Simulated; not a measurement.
# La6In2, r2SCAN: a self-consistent calculation at fixed positions

Program: an electronic-structure code (development build), plane waves with its own PAW datasets. The cell is a crystal's, with a point defect. It was generated, and needn't be a real material.

## Input

Lengths are in Å, energies in eV and positions fractional. Keys for the starting density, mixing and convergence are left out.

```yaml
crystal:
  lattice:
    - [10.424017, -0.120011, -0.093965]
    - [-0.060005, 4.998718, -0.06708]
    - [-0.046983, -0.06708, 5.117611]
  atoms:
    - { symbol: La, position: [0.003897, 0.469834, 0.519731] }
    - { symbol: La, position: [0.528756, 0.387533, 0.526879] }
    - { symbol: La, position: [0.241517, 0.011384, 0.545378] }
    - { symbol: In, position: [0.779603, 0.925374, 0.512482] }
    - { symbol: La, position: [0.252205, 0.541339, 0.954139] }
    - { symbol: La, position: [0.731399, 0.498579, 0.056844] }
    - { symbol: La, position: [0.995959, 0.99432, 0.908363] }
    - { symbol: In, position: [0.502621, 0.050085, 0.915374] }
kpoints:
  mp_grid: { grid: [2, 4, 4], shift: [0.5, 0.5, 0.0] }
magnetization:
  spin_polarized: false
scf:
  occupations: { method: fermi_dirac, width: 0.0148 }
  lower_state_search: "off"
hamiltonian:
  pseudopotentials: { kind: paw }
  xc: r2scan
basis:
  ecutwfc: 500
```

## Result

- Free energy: -48811.6622 eV per cell, -6101.4578 eV per atom (its zero depends on the PAW datasets)
- Energy extrapolated to zero smearing: -48811.6599 eV per cell
- Valence electrons: 92
- k-points at the start of the run: 16
- Spin: not polarised

Electrons near each atom are the smooth valence density's integral over a sphere (radii in Å: La 1.40, In 1.40). The spheres may overlap, only waves up to 11 Å⁻¹ are summed, and the values aren't ionic charges.

| Atom | Electrons |
|---|---|
| La 1 | 8.36 |
| La 2 | 8.34 |
| La 3 | 8.38 |
| In 4 | 11.54 |
| La 5 | 8.30 |
| La 6 | 8.24 |
| La 7 | 8.40 |
| In 8 | 11.62 |

Long-wave Fourier components of the smooth valence density, as its integral over the cell times exp(-iG·r), in electrons:

| h k l | d, Å | Re | Im |
|---|---|---|---|
| 1 0 0 | 10.421 | -0.66 | 4.07 |
| 2 0 0 | 5.210 | 0.52 | -1.53 |
| 0 0 1 | 5.116 | -3.00 | 14.2 |
| 0 1 0 | 4.996 | 6.89 | -3.12 |
| 1 0 -1 | 4.626 | -11.5 | -3.24 |
| 1 0 1 | 4.559 | -1.09 | -5.48 |
| 1 -1 0 | 4.548 | 0.80 | -5.71 |
| 1 1 0 | 4.464 | -3.96 | 8.73 |
| 2 0 -1 | 3.685 | 5.66 | -8.79 |
| 2 -1 0 | 3.650 | 5.31 | 16.4 |
| 0 1 -1 | 3.623 | -3.42 | -8.57 |
| 2 0 1 | 3.617 | 5.24 | 5.35 |
| 2 1 0 | 3.564 | -0.53 | -6.23 |
| 0 1 1 | 3.527 | -0.46 | 7.67 |

This state isn't known to be the ground state.
